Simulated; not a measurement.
# F6Rb2Th, a composed functional: a self-consistent calculation at fixed positions

Program: an electronic-structure code (development build), plane waves with its own PAW datasets. The cell is strained, with displaced atoms. It was generated, and needn't be a real material.

## Input

Lengths are in Å, energies in eV and positions fractional. Keys for the starting density, mixing and convergence are left out.

```yaml
crystal:
  lattice:
    - [3.455041, 5.763825, -0.052244]
    - [-3.405272, 5.735091, -0.073629]
    - [0.011957, -0.040633, 3.844152]
  atoms:
    - { symbol: F, position: [0.227637, 0.798559, 0.488313] }
    - { symbol: F, position: [0.768967, 0.980428, 0.542506] }
    - { symbol: F, position: [0.948877, 0.226292, 0.5266] }
    - { symbol: Rb, position: [0.335027, 0.335766, 0.485748] }
    - { symbol: Rb, position: [0.644444, 0.660363, 0.453096] }
    - { symbol: F, position: [0.611451, 0.326808, 0.012794] }
    - { symbol: F, position: [0.368215, 0.985027, 0.007216] }
    - { symbol: F, position: [0.010615, 0.659251, 0.013708] }
    - { symbol: Th, position: [0.971862, 0.031083, 0.041653] }
kpoints:
  mp_grid: { grid: [2, 2, 3], shift: [0, 0, 0] }
magnetization:
  spin_polarized: false
scf:
  occupations: { method: fermi_dirac }
hamiltonian:
  pseudopotentials: { kind: paw }
  xc: { preset: r2scan0, exx: 0.266 }
basis:
  ecutwfc: 500
```

## Result

The hybrid ran on the mesh above. Its free energy and density were then corrected to a 3×3×5 mesh, by adding the change that an r2SCAN run showed between the two meshes.

- Free energy: -24668.7151 eV per cell, -2740.9683 eV per atom (its zero depends on the PAW datasets)
- Valence electrons: 72
- k-points at the start of the run: 8
- Spin: not polarised

Electrons near each atom are the smooth valence density's integral over a sphere (radii in Å: F 0.96, Rb 1.40, Th 1.40). The spheres may overlap, only waves up to 11 Å⁻¹ are summed, and the values aren't ionic charges.

| Atom | Electrons |
|---|---|
| F 1 | 6.78 |
| F 2 | 6.79 |
| F 3 | 6.85 |
| Rb 4 | 7.49 |
| Rb 5 | 7.51 |
| F 6 | 6.79 |
| F 7 | 6.74 |
| F 8 | 6.75 |
| Th 9 | 8.35 |

Long-wave Fourier components of the smooth valence density, as its integral over the cell times exp(-iG·r), in electrons:

| h k l | d, Å | Re | Im |
|---|---|---|---|
| 1 0 0 | 5.913 | 5.24 | 1.92 |
| 0 1 0 | 5.869 | 10.4 | -0.61 |
| 1 1 0 | 5.748 | 10.9 | 2.21 |
| 0 0 1 | 3.843 | -4.98 | -2.62 |
| 1 -1 0 | 3.430 | 0.01 | -3.44 |
| 2 1 0 | 3.358 | 2.97 | 5.83 |
| 1 2 0 | 3.333 | 4.60 | -8.59 |
| 0 1 -1 | 3.240 | -1.05 | -2.47 |
| 1 0 -1 | 3.231 | 0.96 | -2.35 |
| 1 1 -1 | 3.227 | -0.07 | 3.62 |
| 1 0 1 | 3.214 | -1.64 | -0.37 |
| 0 1 1 | 3.191 | 2.35 | 0.72 |
| 1 1 1 | 3.164 | -2.72 | 2.57 |
| 2 0 0 | 2.957 | 0.11 | 3.32 |

This state isn't known to be the ground state.
